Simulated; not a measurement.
# KF6Bi, LDA: a self-consistent calculation at fixed positions

Program: an electronic-structure code (development build), plane waves with its own PAW datasets. The cell is a known structure type with other elements put in, then strained and with its atoms displaced. It was generated, and needn't be a real material.

## Input

Lengths are in Å, energies in eV and positions fractional. Keys for the starting density, mixing and convergence are left out.

```yaml
crystal:
  lattice:
    - [3.821216, 2.261102, 2.659566]
    - [-3.749052, 2.205092, 2.602308]
    - [-0.012423, -4.504137, 2.662422]
  atoms:
    - { symbol: K, position: [0.507797, 0.493167, 0.485905] }
    - { symbol: F, position: [0.738308, 0.789581, 0.097793] }
    - { symbol: F, position: [0.102623, 0.719049, 0.80114] }
    - { symbol: F, position: [0.801074, 0.124996, 0.699266] }
    - { symbol: F, position: [0.310274, 0.227663, 0.893141] }
    - { symbol: F, position: [0.886698, 0.258212, 0.215089] }
    - { symbol: F, position: [0.21196, 0.902611, 0.282493] }
    - { symbol: Bi, position: [0.012442, 0.010165, 0.000214] }
kpoints:
  mp_grid: { grid: [4, 4, 4], shift: [0.0, 0.0, 0.5] }
magnetization:
  spin_polarized: false
scf:
  occupations: { method: fermi_dirac }
  lower_state_search: "off"
hamiltonian:
  pseudopotentials: { kind: paw }
  xc: lda
basis:
  ecutwfc: 420
```

## Result

- Free energy: -18343.4377 eV per cell, -2292.9297 eV per atom (its zero depends on the PAW datasets)
- Energy extrapolated to zero smearing: -18343.4377 eV per cell
- Valence electrons: 66
- k-points at the start of the run: 32
- Spin: not polarised

Electrons near each atom are the smooth valence density's integral over a sphere (radii in Å: K 1.40, F 0.96, Bi 1.40). The spheres may overlap, only waves up to 11 Å⁻¹ are summed, and the values aren't ionic charges.

| Atom | Electrons |
|---|---|
| K 1 | 7.76 |
| F 2 | 6.76 |
| F 3 | 6.77 |
| F 4 | 6.69 |
| F 5 | 6.69 |
| F 6 | 6.80 |
| F 7 | 6.77 |
| Bi 8 | 14.40 |

Long-wave Fourier components of the smooth valence density, as its integral over the cell times exp(-iG·r), in electrons:

| h k l | d, Å | Re | Im |
|---|---|---|---|
| 0 0 1 | 5.157 | 14.9 | -0.68 |
| 1 0 0 | 5.111 | 15.0 | 0.12 |
| 0 1 0 | 5.008 | 15.0 | -2.12 |
| 1 0 -1 | 3.888 | 12.0 | -1.33 |
| 0 1 -1 | 3.838 | 11.4 | 2.37 |
| 1 -1 0 | 3.784 | 12.8 | -1.67 |
| 1 0 1 | 3.418 | 16.7 | -1.39 |
| 1 1 0 | 3.401 | 18.4 | 0.54 |
| 0 1 1 | 3.389 | 16.2 | -0.42 |
| 1 1 -1 | 3.089 | 8.32 | 2.37 |
| 1 -1 -1 | 3.053 | 9.53 | -0.11 |
| 1 -1 1 | 3.049 | 10.2 | -2.22 |
| 1 1 1 | 2.641 | -20.3 | 0.30 |
| 0 0 2 | 2.578 | -3.43 | 0.77 |

This state isn't known to be the ground state.
